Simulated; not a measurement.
# Nb4Zr2, HSE06: a self-consistent calculation at fixed positions

Program: an electronic-structure code (development build), plane waves with its own PAW datasets. The cell is a known structure type with other elements put in, then strained and with its atoms displaced. It was generated, and needn't be a real material.

## Input

Lengths are in Å, energies in eV and positions fractional. Keys for the starting density, mixing and convergence are left out.

```yaml
crystal:
  lattice:
    - [-0.227217, 3.722596, 3.713839]
    - [3.888034, -0.054886, 3.541508]
    - [3.893137, 3.555369, -0.05999]
  atoms:
    - { symbol: Nb, position: [0.62404, 0.63357, 0.605236], spin: 1.0 }
    - { symbol: Nb, position: [0.137162, 0.621805, 0.623793], spin: 1.0 }
    - { symbol: Nb, position: [0.623394, 0.617085, 0.121799], spin: 1.0 }
    - { symbol: Nb, position: [0.622502, 0.127847, 0.623185], spin: 1.0 }
    - { symbol: Zr, position: [0.006969, 0.985716, 0.99417], spin: 0.0 }
    - { symbol: Zr, position: [0.246405, 0.24249, 0.254447], spin: 0.0 }
kpoints:
  mp_grid: { grid: [2, 3, 3], shift: [0, 0, 0] }
magnetization:
  spin_polarized: true
scf:
  occupations: { method: methfessel_paxton, width: 0.0373 }
  lower_state_search: full
hamiltonian:
  pseudopotentials: { kind: paw }
  xc: hse06
basis:
  ecutwfc: 420
```

## Result

The hybrid ran on the mesh above. Its free energy and density were then corrected to a 4×4×4 mesh, by adding the change that a PBE run showed between the two meshes.

- Free energy: -26587.6088 eV per cell, -4431.2681 eV per atom (its zero depends on the PAW datasets)
- Valence electrons: 76
- Spin: collinear
- Total spin moment of the cell: about 0.2 μB

Electrons near each atom are the smooth valence density's integral over a sphere (radii in Å: Nb 1.40, Zr 1.40). The spheres may overlap, only waves up to 11 Å⁻¹ are summed, and the values aren't ionic charges. The spin moments are the program's own, from other spheres that don't overlap.

| Atom | Electrons | Spin moment, μB |
|---|---|---|
| Nb 1 | 11.93 | 0.04 |
| Nb 2 | 11.76 | 0.19 |
| Nb 3 | 11.89 | 0.00 |
| Nb 4 | 11.89 | 0.00 |
| Zr 5 | 10.09 | 0.04 |
| Zr 6 | 10.11 | 0.08 |

Long-wave Fourier components of the smooth valence density, as its integral over the cell times exp(-iG·r), in electrons:

| h k l | d, Å | Re | Im |
|---|---|---|---|
| 1 0 0 | 4.562 | -5.62 | 3.95 |
| 0 0 1 | 4.302 | -5.92 | 4.35 |
| 0 1 0 | 4.294 | -4.74 | 5.42 |
| 1 1 1 | 4.226 | -5.46 | -3.94 |
| 0 1 1 | 3.994 | 0.26 | 0.88 |
| 1 0 1 | 3.661 | 1.64 | 0.02 |
| 1 1 0 | 3.652 | 0.60 | -0.18 |
| 1 0 -1 | 2.778 | 10.7 | -0.27 |
| 1 -1 0 | 2.778 | 10.7 | -0.33 |
| 1 1 2 | 2.626 | 9.94 | -1.18 |
| 2 1 1 | 2.623 | 9.94 | 1.40 |
| 1 2 1 | 2.619 | 9.66 | 1.77 |
| 0 1 -1 | 2.550 | 9.42 | -0.32 |
| 1 -1 -1 | 2.458 | 12.1 | 10.8 |

This state isn't known to be the ground state.
